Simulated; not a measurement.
# F6AsHg, a composed functional: a self-consistent calculation at fixed positions

Program: an electronic-structure code (development build), plane waves with its own PAW datasets. The cell is a known structure type with other elements put in, at an estimated volume. It was generated, and needn't be a real material.

## Input

Lengths are in Å, energies in eV and positions fractional. Keys for the starting density, mixing and convergence are left out.

```yaml
crystal:
  lattice:
    - [5.221331, 0.0, 0.0]
    - [-2.610665, 4.521807, 0.0]
    - [0.0, -3.014535, 4.841542]
  atoms:
    - { symbol: F, position: [0.2385, 0.857, 0.7855] }
    - { symbol: F, position: [0.9285, 0.167, 0.7855] }
    - { symbol: F, position: [0.6185, 0.547, 0.7855] }
    - { symbol: F, position: [0.7615, 0.143, 0.2145] }
    - { symbol: F, position: [0.0715, 0.833, 0.2145] }
    - { symbol: F, position: [0.3815, 0.453, 0.2145] }
    - { symbol: As, position: [0.0, 0.0, 0.0] }
    - { symbol: Hg, position: [0.5, 0.0, 0.5] }
kpoints:
  mp_grid: { grid: [4, 5, 4], shift: [0.5, 0.5, 0.5] }
magnetization:
  spin_polarized: false
scf:
  occupations: { method: fermi_dirac }
  lower_state_search: "off"
hamiltonian:
  pseudopotentials: { kind: paw }
  xc: { exchange: r2scan, correlation: pbesol }
basis:
  ecutwfc: 500
```

## Result

- Free energy: -23577.1298 eV per cell, -2947.1412 eV per atom (its zero depends on the PAW datasets)
- Energy extrapolated to zero smearing: -23577.0984 eV per cell
- Valence electrons: 77
- k-points at the start of the run: 40
- Spin: not polarised

Electrons near each atom are the smooth valence density's integral over a sphere (radii in Å: F 0.96, As 1.40, Hg 1.40). The spheres may overlap, only waves up to 11 Å⁻¹ are summed, and the values aren't ionic charges.

| Atom | Electrons |
|---|---|
| F 1 | 6.72 |
| F 2 | 6.72 |
| F 3 | 6.72 |
| F 4 | 6.72 |
| F 5 | 6.72 |
| F 6 | 6.72 |
| As 7 | 14.72 |
| Hg 8 | 18.35 |

Long-wave Fourier components of the smooth valence density, as the integral over the cell of the density times exp(-iG·r), in electrons:

| h k l | d, Å | Re | Im |
|---|---|---|---|
| 0 0 1 | 4.841 | 4.47 | 0.00 |
| 1 0 0 | 4.317 | -0.90 | 0.00 |
| 1 -1 0 | 4.317 | -0.90 | 0.00 |
| 0 1 -1 | 4.317 | -0.90 | 0.00 |
| 1 -1 1 | 3.838 | 27.6 | 0.00 |
| 1 0 -1 | 3.838 | 27.6 | 0.00 |
| 0 1 0 | 3.838 | 27.6 | 0.00 |
| 0 1 -2 | 2.831 | 20.6 | 0.00 |
| 1 -1 -1 | 2.831 | 20.6 | 0.00 |
| 1 0 1 | 2.831 | 20.6 | 0.00 |
| 2 -1 0 | 2.611 | 5.26 | 0.00 |
| 1 -2 1 | 2.611 | 5.26 | 0.00 |
| 1 1 -1 | 2.611 | 5.26 | 0.00 |
| 1 -1 2 | 2.444 | -3.48 | 0.00 |

This state isn't known to be the ground state.
